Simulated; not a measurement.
# PCe, PBE: a self-consistent calculation at fixed positions

Program: an electronic-structure code (development build), plane waves with its own PAW datasets. The cell is a known structure type with other elements put in, at an estimated volume. It was generated, and needn't be a real material.

## Input

Lengths are in Å, energies in eV and positions fractional. Keys for the starting density, mixing and convergence are left out.

```yaml
crystal:
  lattice:
    - [0.0, 2.92355, 2.92355]
    - [2.92355, 0.0, 2.92355]
    - [2.92355, 2.92355, 0.0]
  atoms:
    - { symbol: P, position: [0.5, 0.5, 0.5] }
    - { symbol: Ce, position: [0.0, 0.0, 0.0] }
kpoints:
  mp_grid: { grid: [5, 5, 5], shift: [0.0, 0.0, 0.0] }
magnetization:
  spin_polarized: false
scf:
  occupations: { method: fermi_dirac, width: 0.0895 }
  lower_state_search: "off"
hamiltonian:
  pseudopotentials: { kind: paw }
  xc: pbe
basis:
  ecutwfc: 420
```

## Result

- Free energy: -7334.3568 eV per cell, -3667.1784 eV per atom (its zero depends on the PAW datasets)
- Energy extrapolated to zero smearing: -7334.2808 eV per cell
- Valence electrons: 17
- k-points at the start of the run: 10
- Spin: not polarised

Electrons near each atom are the smooth valence density's integral over a sphere (radii in Å: P 1.39, Ce 1.40). The spheres may overlap, only waves up to 11 Å⁻¹ are summed, and the values aren't ionic charges.

| Atom | Electrons |
|---|---|
| P 1 | 4.58 |
| Ce 2 | 9.30 |

Long-wave Fourier components of the smooth valence density, as its integral over the cell times exp(-iG·r), in electrons:

| h k l | d, Å | Re | Im |
|---|---|---|---|
| 1 1 1 | 3.376 | 3.14 | 0.00 |
| 0 0 1 | 3.376 | 3.14 | 0.00 |
| 0 1 0 | 3.376 | 3.14 | 0.00 |
| 1 0 0 | 3.376 | 3.14 | 0.00 |
| 0 1 1 | 2.924 | 6.04 | 0.00 |
| 1 0 1 | 2.924 | 6.04 | 0.00 |
| 1 1 0 | 2.924 | 6.04 | 0.00 |
| 1 1 2 | 2.067 | 2.12 | 0.00 |
| 1 2 1 | 2.067 | 2.12 | 0.00 |
| 1 -1 0 | 2.067 | 2.12 | 0.00 |
| 2 1 1 | 2.067 | 2.12 | 0.00 |
| 0 1 -1 | 2.067 | 2.12 | 0.00 |
| 1 0 -1 | 2.067 | 2.12 | 0.00 |
| 0 1 2 | 1.763 | 0.73 | 0.00 |

This state isn't known to be the ground state.
